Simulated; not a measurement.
# Ca4Mg8, r2SCAN: a self-consistent calculation at fixed positions

Program: an electronic-structure code (development build), plane waves with its own PAW datasets. The cell is strained, with displaced atoms. It was generated, and needn't be a real material.

## Input

Lengths are in Å, energies in eV and positions fractional. Keys for the starting density, mixing and convergence are left out.

```yaml
crystal:
  lattice:
    - [3.057512, 5.30325, -0.026428]
    - [-2.929999, 5.229631, 0.024125]
    - [-0.082008, -0.002157, 9.808604]
  atoms:
    - { symbol: Ca, position: [0.309028, 0.370073, 0.083798] }
    - { symbol: Ca, position: [0.658904, 0.653564, 0.578153] }
    - { symbol: Ca, position: [0.293448, 0.292673, 0.438156] }
    - { symbol: Ca, position: [0.665817, 0.640935, 0.91301] }
    - { symbol: Mg, position: [0.976859, 0.017449, 0.978259] }
    - { symbol: Mg, position: [0.038023, 0.971844, 0.45667] }
    - { symbol: Mg, position: [0.828813, 0.846781, 0.22581] }
    - { symbol: Mg, position: [0.153541, 0.65311, 0.747201] }
    - { symbol: Mg, position: [0.320158, 0.8338, 0.227553] }
    - { symbol: Mg, position: [0.165057, 0.140401, 0.759348] }
    - { symbol: Mg, position: [0.861082, 0.376101, 0.245921] }
    - { symbol: Mg, position: [0.681319, 0.193953, 0.765998] }
kpoints:
  mp_grid: { grid: [4, 4, 2], shift: [0.5, 0.5, 0.5] }
magnetization:
  spin_polarized: false
scf:
  occupations: { method: fermi_dirac }
  lower_state_search: "off"
hamiltonian:
  pseudopotentials: { kind: paw }
  xc: r2scan
basis:
  ecutwfc: 500
```

## Result

- Free energy: -22697.4456 eV per cell, -1891.4538 eV per atom (its zero depends on the PAW datasets)
- Energy extrapolated to zero smearing: -22697.3501 eV per cell
- Valence electrons: 120
- k-points at the start of the run: 16
- Spin: not polarised

Electrons near each atom are the smooth valence density's integral over a sphere (radii in Å: Ca 1.40, Mg 1.40). The spheres may overlap, only waves up to 11 Å⁻¹ are summed, and the values aren't ionic charges.

| Atom | Electrons |
|---|---|
| Ca 1 | 8.41 |
| Ca 2 | 8.38 |
| Ca 3 | 8.41 |
| Ca 4 | 8.43 |
| Mg 5 | 9.03 |
| Mg 6 | 8.95 |
| Mg 7 | 8.96 |
| Mg 8 | 8.93 |
| Mg 9 | 8.98 |
| Mg 10 | 8.98 |
| Mg 11 | 8.98 |
| Mg 12 | 9.01 |

Long-wave Fourier components of the smooth valence density, as its integral over the cell times exp(-iG·r), in electrons:

| h k l | d, Å | Re | Im |
|---|---|---|---|
| 0 0 1 | 9.808 | 3.86 | -0.11 |
| 1 1 0 | 5.265 | 9.40 | -5.73 |
| 1 0 0 | 5.259 | 15.7 | -2.60 |
| 0 1 0 | 5.150 | 6.97 | 0.62 |
| 0 0 2 | 4.904 | -17.8 | 2.95 |
| 1 0 -1 | 4.664 | 0.77 | 7.52 |
| 1 1 -1 | 4.639 | 6.31 | -1.48 |
| 1 1 1 | 4.639 | 1.99 | 7.69 |
| 1 0 1 | 4.606 | -0.16 | 1.38 |
| 0 1 1 | 4.587 | 4.08 | -1.99 |
| 0 1 -1 | 4.533 | -5.47 | 1.51 |
| 1 0 -2 | 3.613 | -1.34 | -7.86 |
| 1 1 -2 | 3.589 | -3.78 | -4.26 |
| 1 1 2 | 3.588 | 2.65 | 6.01 |

This state isn't known to be the ground state.
